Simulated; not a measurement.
# Ba3Mn2O8, a composed functional: a self-consistent calculation at fixed positions

Program: an electronic-structure code (development build), plane waves with its own PAW datasets. The cell is a slab in vacuum. It was generated, and needn't be a real material.

## Input

Lengths are in Å, energies in eV and positions fractional. Keys for the starting density, mixing and convergence are left out.

```yaml
crystal:
  lattice:
    - [5.678997, 0.0, 0.0]
    - [2.96711, 6.988743, 0.0]
    - [0.0, 0.0, 21.01654339]
  atoms:
    - { symbol: Ba, position: [0.577588, 0.824592, 0.59555671] }
    - { symbol: Mn, position: [0.448216, 0.16026, 0.44951744], spin: 4.5 }
    - { symbol: Mn, position: [0.192102, 0.681641, 0.49505804], spin: -4.5 }
    - { symbol: Ba, position: [0.752038, 0.599974, 0.40444329] }
    - { symbol: Ba, position: [0.913669, 0.258704, 0.54315806] }
    - { symbol: O, position: [0.476737, 0.578751, 0.52867426] }
    - { symbol: O, position: [0.191782, 0.680965, 0.41374748] }
    - { symbol: O, position: [0.012957, 0.575336, 0.52602749] }
    - { symbol: O, position: [0.425703, 0.176111, 0.53187481] }
    - { symbol: O, position: [0.162131, 0.279109, 0.42072705] }
    - { symbol: O, position: [0.675348, 0.268904, 0.42360546] }
    - { symbol: O, position: [0.572462, 0.943646, 0.43484884] }
    - { symbol: O, position: [0.061165, 0.895351, 0.51560055] }
kpoints:
  mp_grid: { grid: [4, 3, 1], shift: [0.0, 0.5, 0.0] }
magnetization:
  spin_polarized: true
scf:
  occupations: { method: gaussian, width: 0.0625 }
hamiltonian:
  pseudopotentials: { kind: paw }
  xc: { exchange: { pbe: 0.19, slater: 0.81 }, correlation: vwn5 }
efield:
  axis: 3
  dipole_correction: true
basis:
  ecutwfc: 420
```

## Result

- Free energy: -29666.1821 eV per cell, -2282.0140 eV per atom (its zero depends on the PAW datasets)
- Energy extrapolated to zero smearing: -29666.1745 eV per cell
- Valence electrons: 108
- k-points at the start of the run: 7
- Spin: collinear
- Total spin moment of the cell: about -0.3 μB

Electrons near each atom are the smooth valence density's integral over a sphere (radii in Å: Ba 1.40, Mn 1.40, O 0.95). The spheres may overlap, only waves up to 11 Å⁻¹ are summed, and the values aren't ionic charges. The spin moments are the program's own, from other spheres that don't overlap.

| Atom | Electrons | Spin moment, μB |
|---|---|---|
| Ba 1 | 7.31 | -0.01 |
| Mn 2 | 17.47 | 0.98 |
| Mn 3 | 18.07 | -1.11 |
| Ba 4 | 7.35 | 0.00 |
| Ba 5 | 7.35 | 0.00 |
| O 6 | 5.72 | -0.04 |
| O 7 | 5.59 | -0.07 |
| O 8 | 5.69 | -0.05 |
| O 9 | 5.62 | 0.04 |
| O 10 | 5.66 | 0.04 |
| O 11 | 5.50 | 0.03 |
| O 12 | 5.80 | 0.04 |
| O 13 | 5.78 | -0.05 |

Long-wave Fourier components of the smooth valence density, as its integral over the cell times exp(-iG·r), in electrons:

| h k l | d, Å | Re | Im |
|---|---|---|---|
| 0 0 1 | 21.017 | -99.2 | -9.87 |
| 0 0 2 | 10.508 | 76.1 | 17.0 |
| 0 0 3 | 7.005 | -46.9 | -19.0 |
| 0 1 0 | 6.989 | -3.40 | 3.93 |
| 0 1 1 | 6.632 | -1.52 | -1.02 |
| 0 1 -1 | 6.632 | 7.67 | -5.46 |
| 0 1 2 | 5.819 | 5.68 | -0.35 |
| 0 1 -2 | 5.819 | -10.3 | 4.23 |
| 1 1 0 | 5.294 | -7.23 | 12.8 |
| 0 0 4 | 5.254 | 19.8 | 15.1 |
| 1 0 0 | 5.227 | -9.96 | -11.5 |
| 1 1 1 | 5.134 | 9.96 | -10.7 |
| 1 1 -1 | 5.134 | 0.46 | -16.3 |
| 1 0 1 | 5.073 | 7.04 | 14.4 |

This state isn't known to be the ground state.
